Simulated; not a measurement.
# CrN2I2, a composed functional: a self-consistent calculation at fixed positions

Program: an electronic-structure code (development build), plane waves with its own PAW datasets. The cell is a known structure type with other elements put in, at an estimated volume. It was generated, and needn't be a real material.

## Input

Lengths are in Å, energies in eV and positions fractional. Keys for the starting density, mixing and convergence are left out.

```yaml
crystal:
  lattice:
    - [4.3988135, 4.45838757, 0.0]
    - [4.3988135, -4.45838757, 0.0]
    - [0.0, 0.0, -4.25927052]
  atoms:
    - { symbol: Cr, position: [0.0, 0.0, 0.0], spin: 3.0 }
    - { symbol: "N", position: [0.25, 0.75, 0.0], spin: 0.0 }
    - { symbol: "N", position: [0.75, 0.25, 0.0], spin: 0.0 }
    - { symbol: I, position: [0.226, 0.226, 0.5], spin: 0.0 }
    - { symbol: I, position: [0.774, 0.774, 0.5], spin: 0.0 }
kpoints:
  mp_grid: { grid: [2, 2, 3], shift: [0, 0, 0] }
magnetization:
  spin_polarized: true
scf:
  occupations: { method: fermi_dirac, width: 0.0139 }
hamiltonian:
  pseudopotentials: { kind: paw }
  xc: { exchange: pbe, correlation: pbe, exx: { coeff: 0.235 } }
basis:
  ecutwfc: 420
```

## Result

The hybrid ran on the mesh above. Its free energy and density were then corrected to a 3×3×4 mesh, by adding the change that a PBE run showed between the two meshes.

- Free energy: -19170.9676 eV per cell, -3834.1935 eV per atom (its zero depends on the PAW datasets)
- Valence electrons: 58
- k-points at the start of the run: 6
- Spin: collinear
- Total spin moment of the cell: about -2.0 μB

Electrons near each atom are the smooth valence density's integral over a sphere (radii in Å: Cr 1.40, N 1.02, I 1.40). The spheres may overlap, only waves up to 11 Å⁻¹ are summed, and the values aren't ionic charges. The spin moments are the program's own, from other spheres that don't overlap.

| Atom | Electrons | Spin moment, μB |
|---|---|---|
| Cr 1 | 12.83 | 3.13 |
| N 2 | 4.15 | -2.11 |
| N 3 | 4.15 | -2.11 |
| I 4 | 15.05 | -0.21 |
| I 5 | 15.05 | -0.21 |

Long-wave Fourier components of the smooth valence density, as its integral over the cell times exp(-iG·r), in electrons:

| h k l | d, Å | Re | Im |
|---|---|---|---|
| 0 1 0 | 6.263 | 16.9 | 0.00 |
| 1 0 0 | 6.263 | 16.9 | 0.00 |
| 1 -1 0 | 4.458 | 29.2 | 0.00 |
| 1 1 0 | 4.399 | -5.66 | 0.00 |
| 0 0 1 | 4.259 | -6.76 | 0.00 |
| 0 1 1 | 3.522 | 6.69 | 0.00 |
| 0 1 -1 | 3.522 | 6.69 | 0.00 |
| 1 0 1 | 3.522 | 6.69 | 0.00 |
| 1 0 -1 | 3.522 | 6.69 | 0.00 |
| 0 2 0 | 3.131 | -17.0 | 0.00 |
| 2 0 0 | 3.131 | -17.0 | 0.00 |
| 1 -1 1 | 3.080 | -17.7 | 0.00 |
| 1 -1 -1 | 3.080 | -17.7 | 0.00 |
| 1 1 1 | 3.060 | 35.6 | 0.00 |

This state isn't known to be the ground state.
